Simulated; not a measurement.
# AgO2, r2SCAN: a self-consistent calculation at fixed positions

Program: an electronic-structure code (development build), plane waves with its own PAW datasets. The cell is a known structure type with other elements put in, then strained and with its atoms displaced. It was generated, and needn't be a real material.

## Input

Lengths are in Å, energies in eV and positions fractional. Keys for the starting density, mixing and convergence are left out.

```yaml
crystal:
  lattice:
    - [-0.022523, 2.48488, 2.485056]
    - [2.425405, 0.006492, 2.45604]
    - [2.436309, 2.466769, -0.004412]
  atoms:
    - { symbol: Ag, position: [0.055464, 0.002927, 0.975208] }
    - { symbol: O, position: [0.27605, 0.212326, 0.245074] }
    - { symbol: O, position: [0.701837, 0.765219, 0.760976] }
kpoints:
  mp_grid: { grid: [6, 6, 6], shift: [0.5, 0.0, 0.0] }
magnetization:
  spin_polarized: false
scf:
  occupations: { method: fermi_dirac }
  lower_state_search: "off"
hamiltonian:
  pseudopotentials: { kind: paw }
  xc: r2scan
basis:
  ecutwfc: 500
```

## Result

- Free energy: -8733.6105 eV per cell, -2911.2035 eV per atom (its zero depends on the PAW datasets)
- Energy extrapolated to zero smearing: -8733.5543 eV per cell
- Valence electrons: 31
- k-points at the start of the run: 108
- Spin: not polarised

Electrons near each atom are the smooth valence density's integral over a sphere (radii in Å: Ag 1.40, O 0.95). The spheres may overlap, only waves up to 11 Å⁻¹ are summed, and the values aren't ionic charges.

| Atom | Electrons |
|---|---|
| Ag 1 | 18.64 |
| O 2 | 5.60 |
| O 3 | 5.64 |

Long-wave Fourier components of the smooth valence density, as its integral over the cell times exp(-iG·r), in electrons:

| h k l | d, Å | Re | Im |
|---|---|---|---|
| 1 0 0 | 2.870 | 9.40 | -4.20 |
| 0 0 1 | 2.842 | 12.2 | 1.83 |
| 1 1 1 | 2.835 | 11.8 | -2.44 |
| 0 1 0 | 2.825 | 13.3 | -0.10 |
| 1 1 0 | 2.473 | 2.40 | -4.89 |
| 1 0 1 | 2.473 | 2.97 | -2.43 |
| 0 1 1 | 2.442 | 3.07 | 1.07 |
| 2 1 1 | 1.757 | 10.5 | -2.80 |
| 1 0 -1 | 1.749 | 10.7 | -2.91 |
| 1 -1 0 | 1.741 | 10.9 | -2.18 |
| 0 1 -1 | 1.740 | 11.3 | -0.75 |
| 1 1 2 | 1.733 | 11.4 | 0.11 |
| 1 2 1 | 1.726 | 11.0 | -0.63 |
| 2 1 0 | 1.500 | 4.85 | -3.19 |

This state isn't known to be the ground state.
